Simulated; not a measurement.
# Li4Pb2Zn2, r2SCAN: a self-consistent calculation at fixed positions

Program: an electronic-structure code (development build), plane waves with its own PAW datasets. The cell is disordered. It was generated, and needn't be a real material.

## Input

Lengths are in Å, energies in eV and positions fractional. Keys for the starting density, mixing and convergence are left out.

```yaml
crystal:
  lattice:
    - [5.814383, 0.074589, 0.684112]
    - [0.569038, 5.979941, -0.45415]
    - [-0.304372, -0.102941, 4.850044]
  atoms:
    - { symbol: Li, position: [0.479587, 0.781676, 0.359808] }
    - { symbol: Li, position: [0.368068, 0.523848, 0.84927] }
    - { symbol: Li, position: [0.400262, 0.989587, 0.890257] }
    - { symbol: Li, position: [0.92967, 0.618699, 0.198855] }
    - { symbol: Pb, position: [0.947992, 0.361446, 0.665762] }
    - { symbol: Pb, position: [0.545417, 0.300497, 0.317474] }
    - { symbol: Zn, position: [0.840829, 0.911551, 0.666004] }
    - { symbol: Zn, position: [0.983054, 0.059485, 0.173597] }
kpoints:
  mp_grid: { grid: [3, 3, 4], shift: [0.0, 0.5, 0.0] }
magnetization:
  spin_polarized: false
scf:
  occupations: { method: fermi_dirac, width: 0.041 }
  lower_state_search: "off"
hamiltonian:
  pseudopotentials: { kind: paw }
  xc: r2scan
basis:
  ecutwfc: 500
```

## Result

- Free energy: -31313.5360 eV per cell, -3914.1920 eV per atom (its zero depends on the PAW datasets)
- Energy extrapolated to zero smearing: -31313.5251 eV per cell
- Valence electrons: 64
- k-points at the start of the run: 19
- Spin: not polarised

Electrons near each atom are the smooth valence density's integral over a sphere (radii in Å: Li 1.40, Pb 1.40, Zn 1.40). The spheres may overlap, only waves up to 11 Å⁻¹ are summed, and the values aren't ionic charges.

| Atom | Electrons |
|---|---|
| Li 1 | 2.54 |
| Li 2 | 2.55 |
| Li 3 | 2.58 |
| Li 4 | 2.60 |
| Pb 5 | 12.07 |
| Pb 6 | 12.10 |
| Zn 7 | 11.10 |
| Zn 8 | 11.14 |

Long-wave Fourier components of the smooth valence density, as its integral over the cell times exp(-iG·r), in electrons:

| h k l | d, Å | Re | Im |
|---|---|---|---|
| 0 1 0 | 5.960 | 6.76 | -13.6 |
| 1 0 0 | 5.815 | 12.4 | 14.7 |
| 0 0 1 | 4.825 | -7.85 | -1.41 |
| 1 1 0 | 4.397 | 9.57 | 4.76 |
| 0 1 -1 | 3.966 | 10.9 | 5.34 |
| 1 -1 0 | 3.962 | 7.39 | 4.55 |
| 1 0 1 | 3.837 | -2.79 | 1.91 |
| 1 0 -1 | 3.600 | 4.35 | -16.2 |
| 0 1 1 | 3.566 | -2.78 | -0.26 |
| 1 1 -1 | 3.301 | 0.90 | 8.90 |
| 1 -1 1 | 3.252 | -9.19 | -5.72 |
| 1 1 1 | 3.201 | 4.51 | -15.3 |
| 0 2 0 | 2.980 | 4.74 | 12.2 |
| 2 0 0 | 2.907 | 19.9 | 14.9 |

This state isn't known to be the ground state.
